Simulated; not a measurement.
# Se2Lu2S2Te, r2SCAN: a self-consistent calculation at fixed positions

Program: an electronic-structure code (development build), plane waves with its own PAW datasets. The cell is a crystal's, with a point defect. It was generated, and needn't be a real material.

## Input

Lengths are in Å, energies in eV and positions fractional. Keys for the starting density, mixing and convergence are left out.

```yaml
crystal:
  lattice:
    - [4.530939, 0.021251, 0.070876]
    - [-2.247066, 4.028044, -0.02458]
    - [-2.112937, 1.361495, 9.626195]
  atoms:
    - { symbol: Se, position: [0.387323, 0.611225, 0.167611] }
    - { symbol: Se, position: [0.600559, 0.37724, 0.826506] }
    - { symbol: Lu, position: [0.478081, 0.482702, 0.5017] }
    - { symbol: S, position: [0.155908, 0.829454, 0.5022] }
    - { symbol: S, position: [0.840906, 0.162295, 0.49683] }
    - { symbol: Lu, position: [0.995241, 0.996725, 0.004529] }
    - { symbol: Te, position: [0.12172, 0.615767, 0.712276] }
kpoints:
  mp_grid: { grid: [5, 5, 2], shift: [0.0, 0.5, 0.0] }
magnetization:
  spin_polarized: false
scf:
  occupations: { method: fermi_dirac }
  lower_state_search: "off"
hamiltonian:
  pseudopotentials: { kind: paw }
  xc: r2scan
basis:
  ecutwfc: 500
```

## Result

- Free energy: -49253.6301 eV per cell, -7036.2329 eV per atom (its zero depends on the PAW datasets)
- Energy extrapolated to zero smearing: -49253.5844 eV per cell
- Valence electrons: 110
- k-points at the start of the run: 26
- Spin: not polarised

Electrons near each atom are the smooth valence density's integral over a sphere (radii in Å: Se 1.40, Lu 1.40, S 1.32, Te 1.40). The spheres may overlap, only waves up to 11 Å⁻¹ are summed, and the values aren't ionic charges.

| Atom | Electrons |
|---|---|
| Se 1 | 14.95 |
| Se 2 | 15.20 |
| Lu 3 | 23.03 |
| S 4 | 5.85 |
| S 5 | 5.53 |
| Lu 6 | 22.54 |
| Te 7 | 14.53 |

Long-wave Fourier components of the smooth valence density, as its integral over the cell times exp(-iG·r), in electrons:

| h k l | d, Å | Re | Im |
|---|---|---|---|
| 0 0 1 | 9.654 | -0.08 | 14.3 |
| 0 0 2 | 4.827 | 24.7 | -7.96 |
| 0 1 0 | 3.997 | -23.6 | 5.22 |
| 1 0 0 | 3.945 | -7.42 | -10.7 |
| 0 1 1 | 3.895 | 35.4 | -7.77 |
| 1 -1 -1 | 3.887 | -13.6 | 11.0 |
| 1 -1 0 | 3.821 | 28.1 | 1.41 |
| 1 0 -1 | 3.797 | 28.8 | -2.14 |
| 1 0 1 | 3.522 | 16.8 | 10.2 |
| 0 1 -1 | 3.519 | 19.8 | 8.74 |
| 1 -1 -2 | 3.423 | 21.3 | -2.00 |
| 0 1 2 | 3.321 | 35.3 | -3.02 |
| 1 -1 1 | 3.292 | 26.5 | -10.2 |
| 1 0 -2 | 3.228 | 21.8 | 8.14 |

This state isn't known to be the ground state.
